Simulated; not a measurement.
# Rb2Cl6Fe2, PBE: a self-consistent calculation at fixed positions

Program: an electronic-structure code (development build), plane waves with its own PAW datasets. The cell is a known structure type with other elements put in, then strained and with its atoms displaced. It was generated, and needn't be a real material.

## Input

Lengths are in Å, energies in eV and positions fractional. Keys for the starting density, mixing and convergence are left out.

```yaml
crystal:
  lattice:
    - [3.689358, 6.342895, 0.026665]
    - [-3.612085, 6.298281, 0.041332]
    - [-0.012227, 0.032724, 6.121173]
  atoms:
    - { symbol: Rb, position: [0.327942, 0.342058, 0.756204] }
    - { symbol: Rb, position: [0.660043, 0.6788, 0.255791] }
    - { symbol: Cl, position: [0.158251, 0.155472, 0.250705] }
    - { symbol: Cl, position: [0.855225, 0.31081, 0.741079] }
    - { symbol: Cl, position: [0.689085, 0.157121, 0.251189] }
    - { symbol: Cl, position: [0.841144, 0.844657, 0.751214] }
    - { symbol: Cl, position: [0.161558, 0.686311, 0.251587] }
    - { symbol: Cl, position: [0.312589, 0.849312, 0.758031] }
    - { symbol: Fe, position: [0.996415, 0.002137, 0.006829] }
    - { symbol: Fe, position: [0.000718, 0.003623, 0.502804] }
kpoints:
  mp_grid: { grid: [3, 3, 3], shift: [0.5, 0.5, 0.0] }
magnetization:
  spin_polarized: false
scf:
  occupations: { method: fermi_dirac, width: 0.0232 }
  lower_state_search: "off"
hamiltonian:
  pseudopotentials: { kind: paw }
  xc: pbe
basis:
  ecutwfc: 420
```

## Result

- Free energy: -21982.2783 eV per cell, -2198.2278 eV per atom (its zero depends on the PAW datasets)
- Energy extrapolated to zero smearing: -21982.2745 eV per cell
- Valence electrons: 92
- k-points at the start of the run: 14
- Spin: not polarised

Electrons near each atom are the smooth valence density's integral over a sphere (radii in Å: Rb 1.40, Cl 1.28, Fe 1.40). The spheres may overlap, only waves up to 11 Å⁻¹ are summed, and the values aren't ionic charges.

| Atom | Electrons |
|---|---|
| Rb 1 | 7.42 |
| Rb 2 | 7.42 |
| Cl 3 | 6.18 |
| Cl 4 | 6.19 |
| Cl 5 | 6.18 |
| Cl 6 | 6.18 |
| Cl 7 | 6.18 |
| Cl 8 | 6.18 |
| Fe 9 | 15.26 |
| Fe 10 | 15.27 |

Long-wave Fourier components of the smooth valence density, as its integral over the cell times exp(-iG·r), in electrons:

| h k l | d, Å | Re | Im |
|---|---|---|---|
| 1 0 0 | 6.356 | 30.9 | -0.35 |
| 1 1 0 | 6.320 | 30.3 | -0.53 |
| 0 1 0 | 6.289 | 31.1 | -0.23 |
| 0 0 1 | 6.121 | -0.11 | -0.38 |
| 1 1 1 | 4.421 | -2.59 | 0.22 |
| 1 0 1 | 4.413 | 2.50 | -0.02 |
| 0 1 1 | 4.406 | 3.13 | -0.51 |
| 1 0 -1 | 4.405 | -3.08 | -0.86 |
| 1 1 -1 | 4.373 | 2.44 | 1.56 |
| 0 1 -1 | 4.367 | -2.66 | 1.00 |
| 2 1 0 | 3.669 | 26.6 | -0.50 |
| 1 -1 0 | 3.651 | 26.7 | 2.18 |
| 1 2 0 | 3.630 | 26.5 | -1.75 |
| 2 0 0 | 3.178 | 7.94 | 0.41 |

This state isn't known to be the ground state.
